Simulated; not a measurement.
# Mn4W2Sn2SeHg, PBE: a self-consistent calculation at fixed positions

Program: an electronic-structure code (development build), plane waves with its own PAW datasets. The cell is a stack of two films. It was generated, and needn't be a real material.

## Input

Lengths are in Å, energies in eV and positions fractional. Keys for the starting density, mixing and convergence are left out.

```yaml
crystal:
  lattice:
    - [4.374274, -0.034767, 0.002684]
    - [2.157028, 3.743492, -0.049854]
    - [0.007363, -0.162191, 12.31885]
  atoms:
    - { symbol: Mn, position: [0.598017, 0.554945, 0.114234] }
    - { symbol: Mn, position: [0.983563, 0.888311, 0.428822] }
    - { symbol: Mn, position: [0.286691, 0.240408, 0.277044] }
    - { symbol: Mn, position: [0.616715, 0.592089, 0.602047] }
    - { symbol: W, position: [0.302022, 0.300872, 0.030213] }
    - { symbol: W, position: [0.600663, 0.561796, 0.365613] }
    - { symbol: Sn, position: [0.929463, 0.975097, 0.206871] }
    - { symbol: Sn, position: [0.358633, 0.2672, 0.527459] }
    - { symbol: Se, position: [0.633131, 0.090544, 0.83442] }
    - { symbol: Hg, position: [0.286832, 0.815357, 0.773749] }
kpoints:
  mp_grid: { grid: [5, 5, 2], shift: [0.5, 0.5, 0.5] }
magnetization:
  spin_polarized: false
scf:
  occupations: { method: fermi_dirac }
  lower_state_search: "off"
hamiltonian:
  pseudopotentials: { kind: paw }
  xc: pbe
basis:
  ecutwfc: 420
```

## Result

- Free energy: -67686.9699 eV per cell, -6768.6970 eV per atom (its zero depends on the PAW datasets)
- Energy extrapolated to zero smearing: -67686.7375 eV per cell
- Valence electrons: 152
- k-points at the start of the run: 25
- Spin: not polarised

Electrons near each atom are the smooth valence density's integral over a sphere (radii in Å: Mn 1.40, W 1.40, Sn 1.40, Se 1.40, Hg 1.40). The spheres may overlap, only waves up to 11 Å⁻¹ are summed, and the values aren't ionic charges.

| Atom | Electrons |
|---|---|
| Mn 1 | 14.66 |
| Mn 2 | 14.63 |
| Mn 3 | 14.62 |
| Mn 4 | 14.44 |
| W 5 | 12.10 |
| W 6 | 12.31 |
| Sn 7 | 12.49 |
| Sn 8 | 12.47 |
| Se 9 | 15.09 |
| Hg 10 | 18.76 |

Long-wave Fourier components of the smooth valence density, as its integral over the cell times exp(-iG·r), in electrons:

| h k l | d, Å | Re | Im |
|---|---|---|---|
| 0 0 1 | 12.316 | -11.0 | -12.3 |
| 0 0 2 | 6.158 | -11.9 | 3.41 |
| 0 0 3 | 4.105 | -18.9 | -12.3 |
| 1 0 0 | 3.807 | -28.8 | -7.35 |
| 0 1 0 | 3.760 | 2.28 | -0.19 |
| 1 1 0 | 3.755 | 14.9 | 3.00 |
| 1 0 1 | 3.652 | -1.96 | -16.0 |
| 0 1 -1 | 3.623 | 16.5 | -17.8 |
| 1 0 -1 | 3.623 | -7.39 | 13.9 |
| 1 1 -1 | 3.604 | -6.72 | -0.37 |
| 1 1 1 | 3.579 | 0.27 | 7.69 |
| 0 1 1 | 3.569 | -9.10 | -0.19 |
| 1 0 2 | 3.259 | 3.03 | 14.1 |
| 0 1 -2 | 3.248 | -20.1 | -33.4 |

This state isn't known to be the ground state.
